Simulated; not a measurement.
# O2IH, revPBE: a self-consistent calculation at fixed positions

Program: an electronic-structure code (development build), plane waves with its own PAW datasets. The system is an isolated atom, molecule or cluster in a periodic box.

## Input

Lengths are in Å, energies in eV and positions fractional. Keys for the starting density, mixing and convergence are left out.

```yaml
crystal:
  lattice:
    - [9.21149, 0.0, 0.0]
    - [0.0, 10.364452, 0.0]
    - [0.0, 0.0, 11.176567]
  atoms:
    - { symbol: O, position: [0.448983148, 0.516017326, 0.474050591] }
    - { symbol: O, position: [0.510094897, 0.516174036, 0.581792424] }
    - { symbol: I, position: [0.551016852, 0.399037406, 0.370042415] }
    - { symbol: H, position: [0.475487779, 0.600962594, 0.629957585] }
kpoints:
  mp_grid: { grid: [1, 1, 1], shift: [0.0, 0.0, 0.0] }
magnetization:
  spin_polarized: false
scf:
  occupations: { method: fermi_dirac, width: 0.0147 }
  lower_state_search: "off"
hamiltonian:
  pseudopotentials: { kind: paw }
  xc: revpbe
basis:
  ecutwfc: 420
```

## Result

- Free energy: -8667.3905 eV per cell, -2166.8476 eV per atom (its zero depends on the PAW datasets)
- Energy extrapolated to zero smearing: -8667.3905 eV per cell
- Valence electrons: 30
- k-points at the start of the run: 1
- Spin: not polarised

Electrons near each atom are the smooth valence density's integral over a sphere (radii in Å: O 0.95, I 1.40, H 0.66). The spheres may overlap, only waves up to 11 Å⁻¹ are summed, and the values aren't ionic charges.

| Atom | Electrons |
|---|---|
| O 1 | 5.91 |
| O 2 | 5.94 |
| I 3 | 15.19 |
| H 4 | 0.81 |

Long-wave Fourier components of the smooth valence density, as its integral over the cell times exp(-iG·r), in electrons:

| h k l | d, Å | Re | Im |
|---|---|---|---|
| 0 0 1 | 11.177 | -22.7 | -9.25 |
| 0 1 0 | 10.364 | -25.4 | -7.90 |
| 1 0 0 | 9.211 | -27.2 | 3.40 |
| 0 1 1 | 7.600 | 12.5 | 11.6 |
| 0 1 -1 | 7.600 | 26.6 | -1.79 |
| 1 0 1 | 7.108 | 23.7 | 6.25 |
| 1 0 -1 | 7.108 | 17.7 | -9.80 |
| 1 1 0 | 6.885 | 26.1 | 4.61 |
| 1 -1 0 | 6.885 | 20.2 | -9.32 |
| 1 1 1 | 5.862 | -15.8 | -10.9 |
| 1 1 -1 | 5.862 | -24.0 | 4.45 |
| 1 -1 1 | 5.862 | -24.5 | 1.53 |
| 1 -1 -1 | 5.862 | -7.23 | 9.22 |
| 0 0 2 | 5.588 | 7.14 | 10.5 |

This state isn't known to be the ground state.
